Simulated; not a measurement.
# Sr2Bi2O6, PBE: a self-consistent calculation at fixed positions

Program: an electronic-structure code (development build), plane waves with its own PAW datasets. The cell is a known structure type with other elements put in, then strained and with its atoms displaced. It was generated, and needn't be a real material.

## Input

Lengths are in Å, energies in eV and positions fractional. Keys for the starting density, mixing and convergence are left out.

```yaml
crystal:
  lattice:
    - [2.985471, 2.965118, 4.394096]
    - [3.001196, -3.050315, 4.443266]
    - [3.061152, 3.034455, -4.473123]
  atoms:
    - { symbol: Sr, position: [0.248609, 0.517127, 0.282514] }
    - { symbol: Sr, position: [0.725876, 0.52244, 0.775389] }
    - { symbol: Bi, position: [0.011453, 0.993945, 0.993345] }
    - { symbol: Bi, position: [0.487981, 0.04897, 0.559022] }
    - { symbol: O, position: [0.2668, 0.117679, 0.825003] }
    - { symbol: O, position: [0.739931, 0.946996, 0.201516] }
    - { symbol: O, position: [0.17214, 0.043799, 0.322909] }
    - { symbol: O, position: [0.338096, 0.44479, 0.66414] }
    - { symbol: O, position: [0.771055, 0.008606, 0.727097] }
    - { symbol: O, position: [0.692576, 0.539073, 0.265749] }
kpoints:
  mp_grid: { grid: [4, 4, 4], shift: [0.5, 0.5, 0.0] }
magnetization:
  spin_polarized: false
scf:
  occupations: { method: fermi_dirac }
  lower_state_search: "off"
hamiltonian:
  pseudopotentials: { kind: paw }
  xc: pbe
basis:
  ecutwfc: 420
```

## Result

- Free energy: -35286.5341 eV per cell, -3528.6534 eV per atom (its zero depends on the PAW datasets)
- Energy extrapolated to zero smearing: -35286.5332 eV per cell
- Valence electrons: 86
- k-points at the start of the run: 32
- Spin: not polarised

Electrons near each atom are the smooth valence density's integral over a sphere (radii in Å: Sr 1.40, Bi 1.40, O 0.95). The spheres may overlap, only waves up to 11 Å⁻¹ are summed, and the values aren't ionic charges.

| Atom | Electrons |
|---|---|
| Sr 1 | 7.97 |
| Sr 2 | 7.96 |
| Bi 3 | 12.76 |
| Bi 4 | 13.71 |
| O 5 | 5.75 |
| O 6 | 5.57 |
| O 7 | 5.60 |
| O 8 | 5.84 |
| O 9 | 5.76 |
| O 10 | 5.57 |

Long-wave Fourier components of the smooth valence density, as its integral over the cell times exp(-iG·r), in electrons:

| h k l | d, Å | Re | Im |
|---|---|---|---|
| 0 0 1 | 5.036 | -1.98 | 3.84 |
| 0 1 -1 | 5.015 | -2.87 | -0.49 |
| 1 1 0 | 4.973 | -1.19 | 3.50 |
| 1 0 0 | 4.941 | -3.39 | -0.59 |
| 1 1 -1 | 4.433 | 16.2 | -0.60 |
| 0 1 0 | 4.281 | 16.9 | -5.23 |
| 1 0 1 | 4.258 | 16.9 | -1.89 |
| 0 1 -2 | 3.103 | 15.7 | 1.03 |
| 1 2 -1 | 3.082 | 18.9 | 2.80 |
| 1 0 -1 | 3.077 | 16.4 | 8.94 |
| 2 1 0 | 3.039 | 17.8 | -2.65 |
| 1 1 1 | 3.031 | 10.1 | -8.20 |
| 1 -1 1 | 3.007 | 16.7 | -1.66 |
| 1 1 -2 | 2.671 | -11.6 | -3.34 |

This state isn't known to be the ground state.
